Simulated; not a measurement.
# Na2O, r2SCAN: a self-consistent calculation at fixed positions

Program: an electronic-structure code (development build), plane waves with its own PAW datasets. The cell matches entry 1010876 of the Crystallography Open Database, at 1.036 times its volume per atom.

## Input

Lengths are in Å, energies in eV and positions fractional. Keys for the starting density, mixing and convergence are left out.

```yaml
crystal:
  lattice:
    - [0.0, 2.80774, 2.80774]
    - [2.80774, 0.0, 2.80774]
    - [2.80774, 2.80774, 0.0]
  atoms:
    - { symbol: Na, position: [0.25, 0.25, 0.25] }
    - { symbol: Na, position: [0.75, 0.75, 0.75] }
    - { symbol: O, position: [0.0, 0.0, 0.0] }
kpoints:
  mp_grid: { grid: [6, 6, 6], shift: [0.0, 0.0, 0.0] }
magnetization:
  spin_polarized: false
scf:
  occupations: { method: fermi_dirac }
  lower_state_search: "off"
hamiltonian:
  pseudopotentials: { kind: paw }
  xc: r2scan
basis:
  ecutwfc: 500
```

## Result

- Free energy: -3547.2536 eV per cell, -1182.4179 eV per atom (its zero depends on the PAW datasets)
- Energy extrapolated to zero smearing: -3547.2536 eV per cell
- Valence electrons: 24
- k-points at the start of the run: 16
- Spin: not polarised

Electrons near each atom are the smooth valence density's integral over a sphere (radii in Å: Na 1.40, O 0.95). The spheres may overlap, only waves up to 11 Å⁻¹ are summed, and the values aren't ionic charges.

| Atom | Electrons |
|---|---|
| Na 1 | 8.42 |
| Na 2 | 8.42 |
| O 3 | 5.60 |

Long-wave Fourier components of the smooth valence density, as its integral over the cell times exp(-iG·r), in electrons:

| h k l | d, Å | Re | Im |
|---|---|---|---|
| 0 0 1 | 3.242 | 4.94 | 0.00 |
| 0 1 0 | 3.242 | 4.94 | 0.00 |
| 1 0 0 | 3.242 | 4.94 | 0.00 |
| 1 1 1 | 3.242 | 4.94 | 0.00 |
| 0 1 1 | 2.808 | -8.60 | 0.00 |
| 1 0 1 | 2.808 | -8.60 | 0.00 |
| 1 1 0 | 2.808 | -8.60 | 0.00 |
| 1 2 1 | 1.985 | 13.5 | 0.00 |
| 2 1 1 | 1.985 | 13.5 | 0.00 |
| 0 1 -1 | 1.985 | 13.5 | 0.00 |
| 1 0 -1 | 1.985 | 13.5 | 0.00 |
| 1 1 2 | 1.985 | 13.5 | 0.00 |
| 1 -1 0 | 1.985 | 13.5 | 0.00 |
| 0 1 2 | 1.693 | 2.19 | 0.00 |

This state isn't known to be the ground state.
